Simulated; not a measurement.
# Cs2Cl4Pd, a composed functional: a self-consistent calculation at fixed positions

Program: an electronic-structure code (development build), plane waves with its own PAW datasets. The cell is a crystal's, with a point defect. It was generated, and needn't be a real material.

## Input

Lengths are in Å, energies in eV and positions fractional. Keys for the starting density, mixing and convergence are left out.

```yaml
crystal:
  lattice:
    - [7.299435, -0.006012, -0.253309]
    - [-0.006012, 7.346342, -0.040276]
    - [-0.159832, -0.025413, 4.609725]
  atoms:
    - { symbol: Cs, position: [0.012318, 0.513955, 0.528049] }
    - { symbol: Cs, position: [0.498566, 0.992583, 0.487608] }
    - { symbol: Cl, position: [0.976885, 0.012676, 0.984426] }
    - { symbol: Cl, position: [0.207187, 0.208403, 0.985518] }
    - { symbol: Cl, position: [0.782155, 0.193114, 0.958101] }
    - { symbol: Cl, position: [0.770266, 0.77663, 0.971894] }
    - { symbol: Pd, position: [0.18981, 0.765938, 0.985364] }
kpoints:
  mp_grid: { grid: [2, 1, 2], shift: [0, 0, 0] }
magnetization:
  spin_polarized: false
scf:
  occupations: { method: fermi_dirac }
hamiltonian:
  pseudopotentials: { kind: paw }
  xc:
    exchange: pbe
    correlation: pbe
    exx: { coeff: 0.142, omega: 0.22 }
basis:
  ecutwfc: 420
```

## Result

The hybrid ran on the mesh above. Its free energy and density were then corrected to a 3×3×4 mesh, by adding the change that a PBE run showed between the two meshes.

- Free energy: -22641.6693 eV per cell, -3234.5242 eV per atom (its zero depends on the PAW datasets)
- Valence electrons: 64
- k-points at the start of the run: 4
- Spin: not polarised

Electrons near each atom are the smooth valence density's integral over a sphere (radii in Å: Cs 1.40, Cl 1.28, Pd 1.40). The spheres may overlap, only waves up to 11 Å⁻¹ are summed, and the values aren't ionic charges.

| Atom | Electrons |
|---|---|
| Cs 1 | 6.71 |
| Cs 2 | 6.70 |
| Cl 3 | 6.60 |
| Cl 4 | 6.24 |
| Cl 5 | 6.49 |
| Cl 6 | 6.23 |
| Pd 7 | 17.23 |

Long-wave Fourier components of the smooth valence density, as its integral over the cell times exp(-iG·r), in electrons:

| h k l | d, Å | Re | Im |
|---|---|---|---|
| 0 1 0 | 7.346 | 12.7 | 11.4 |
| 1 0 0 | 7.286 | 15.9 | -8.94 |
| 1 -1 0 | 5.179 | -14.0 | -2.68 |
| 1 1 0 | 5.167 | 3.73 | 4.89 |
| 0 0 1 | 4.601 | 24.8 | 5.17 |
| 1 0 -1 | 4.018 | 13.0 | -9.89 |
| 0 1 -1 | 3.919 | 9.83 | 8.54 |
| 0 1 1 | 3.880 | 8.66 | 8.70 |
| 1 0 1 | 3.774 | 11.5 | -4.79 |
| 0 2 0 | 3.673 | -12.1 | -1.84 |
| 2 0 0 | 3.643 | -9.57 | -8.14 |
| 1 1 -1 | 3.538 | 21.5 | 1.92 |
| 1 -1 -1 | 3.513 | 5.23 | -2.06 |
| 1 -1 1 | 3.371 | 4.40 | -3.76 |

This state isn't known to be the ground state.
